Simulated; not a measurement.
# Cd2Al2S3Br, r2SCAN: a self-consistent calculation at fixed positions

Program: an electronic-structure code (development build), plane waves with its own PAW datasets. The cell is a crystal's, with a point defect. It was generated, and needn't be a real material.

## Input

Lengths are in Å, energies in eV and positions fractional. Keys for the starting density, mixing and convergence are left out.

```yaml
crystal:
  lattice:
    - [0.026184, 5.92677, 0.127471]
    - [6.07123, 0.026184, 0.056301]
    - [2.997992, 2.861652, -5.431447]
  atoms:
    - { symbol: Cd, position: [0.008563, 0.016082, 0.97458] }
    - { symbol: Cd, position: [0.730183, 0.261191, 0.51254] }
    - { symbol: Al, position: [0.502155, 0.512146, 0.983645] }
    - { symbol: Al, position: [0.253273, 0.756472, 0.496018] }
    - { symbol: S, position: [0.370139, 0.405554, 0.767657] }
    - { symbol: S, position: [0.590577, 0.127109, 0.243419] }
    - { symbol: Br, position: [0.901174, 0.836603, 0.742276] }
    - { symbol: S, position: [0.151169, 0.604212, 0.26838] }
kpoints:
  mp_grid: { grid: [4, 4, 3], shift: [0.5, 0.5, 0.5] }
magnetization:
  spin_polarized: false
scf:
  occupations: { method: cold, width: 0.0208 }
  lower_state_search: "off"
hamiltonian:
  pseudopotentials: { kind: paw }
  xc: r2scan
basis:
  ecutwfc: 500
```

## Result

- Free energy: -23129.5646 eV per cell, -2891.1956 eV per atom (its zero depends on the PAW datasets)
- Energy extrapolated to zero smearing: -23129.5644 eV per cell
- Valence electrons: 71
- k-points at the start of the run: 24
- Spin: not polarised

Electrons near each atom are the smooth valence density's integral over a sphere (radii in Å: Cd 1.40, Al 1.40, S 1.32, Br 1.40). The spheres may overlap, only waves up to 11 Å⁻¹ are summed, and the values aren't ionic charges.

| Atom | Electrons |
|---|---|
| Cd 1 | 18.71 |
| Cd 2 | 18.70 |
| Al 3 | 2.13 |
| Al 4 | 2.12 |
| S 5 | 5.44 |
| S 6 | 5.32 |
| Br 7 | 6.29 |
| S 8 | 5.33 |

Long-wave Fourier components of the smooth valence density, as its integral over the cell times exp(-iG·r), in electrons:

| h k l | d, Å | Re | Im |
|---|---|---|---|
| 0 0 1 | 5.519 | -0.24 | 4.88 |
| 0 1 0 | 5.360 | 12.8 | -15.9 |
| 1 0 0 | 5.313 | 13.2 | 12.9 |
| 0 1 1 | 5.279 | 15.8 | 14.8 |
| 1 0 1 | 5.130 | 14.3 | -11.7 |
| 1 1 1 | 4.257 | -0.24 | 1.45 |
| 1 -1 0 | 4.222 | 0.42 | -2.87 |
| 1 1 0 | 3.443 | 30.2 | 11.5 |
| 1 -1 -1 | 3.382 | 29.2 | -10.0 |
| 1 -1 1 | 3.325 | 30.7 | 16.8 |
| 1 1 2 | 3.303 | 28.9 | -11.1 |
| 1 0 -1 | 3.186 | 15.8 | -17.4 |
| 0 1 -1 | 3.172 | 14.2 | 9.90 |
| 0 1 2 | 3.121 | 10.9 | -12.2 |

This state isn't known to be the ground state.
